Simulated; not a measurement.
# RbF, a composed functional: a self-consistent calculation at fixed positions

Program: an electronic-structure code (development build), plane waves with its own PAW datasets. The cell is a known structure type with other elements put in, at an estimated volume. It was generated, and needn't be a real material.

## Input

Lengths are in Å, energies in eV and positions fractional. Keys for the starting density, mixing and convergence are left out.

```yaml
crystal:
  lattice:
    - [0.0, 2.966877, 2.966877]
    - [2.966877, 0.0, 2.966877]
    - [2.966877, 2.966877, 0.0]
  atoms:
    - { symbol: Rb, position: [0.0, 0.0, 0.0] }
    - { symbol: F, position: [0.5, 0.5, 0.5] }
kpoints:
  mp_grid: { grid: [5, 5, 5], shift: [0.0, 0.0, 0.0] }
magnetization:
  spin_polarized: false
scf:
  occupations: { method: fermi_dirac }
  lower_state_search: "off"
hamiltonian:
  pseudopotentials: { kind: paw }
  xc: { exchange: r2scan, correlation: pbe }
basis:
  ecutwfc: 500
```

## Result

- Free energy: -4090.1113 eV per cell, -2045.0556 eV per atom (its zero depends on the PAW datasets)
- Energy extrapolated to zero smearing: -4090.1113 eV per cell
- Valence electrons: 16
- k-points at the start of the run: 10
- Spin: not polarised

Electrons near each atom are the smooth valence density's integral over a sphere (radii in Å: Rb 1.40, F 0.96). The spheres may overlap, only waves up to 11 Å⁻¹ are summed, and the values aren't ionic charges.

| Atom | Electrons |
|---|---|
| Rb 1 | 7.46 |
| F 2 | 6.71 |

Long-wave Fourier components of the smooth valence density, as its integral over the cell times exp(-iG·r), in electrons:

| h k l | d, Å | Re | Im |
|---|---|---|---|
| 1 1 1 | 3.426 | -1.13 | 0.00 |
| 0 0 1 | 3.426 | -1.13 | 0.00 |
| 0 1 0 | 3.426 | -1.13 | 0.00 |
| 1 0 0 | 3.426 | -1.13 | 0.00 |
| 0 1 1 | 2.967 | 9.76 | 0.00 |
| 1 0 1 | 2.967 | 9.76 | 0.00 |
| 1 1 0 | 2.967 | 9.76 | 0.00 |
| 1 2 1 | 2.098 | 6.31 | 0.00 |
| 2 1 1 | 2.098 | 6.31 | 0.00 |
| 0 1 -1 | 2.098 | 6.31 | 0.00 |
| 1 0 -1 | 2.098 | 6.31 | 0.00 |
| 1 1 2 | 2.098 | 6.31 | 0.00 |
| 1 -1 0 | 2.098 | 6.31 | 0.00 |
| 0 1 2 | 1.789 | -2.22 | 0.00 |

This state isn't known to be the ground state.
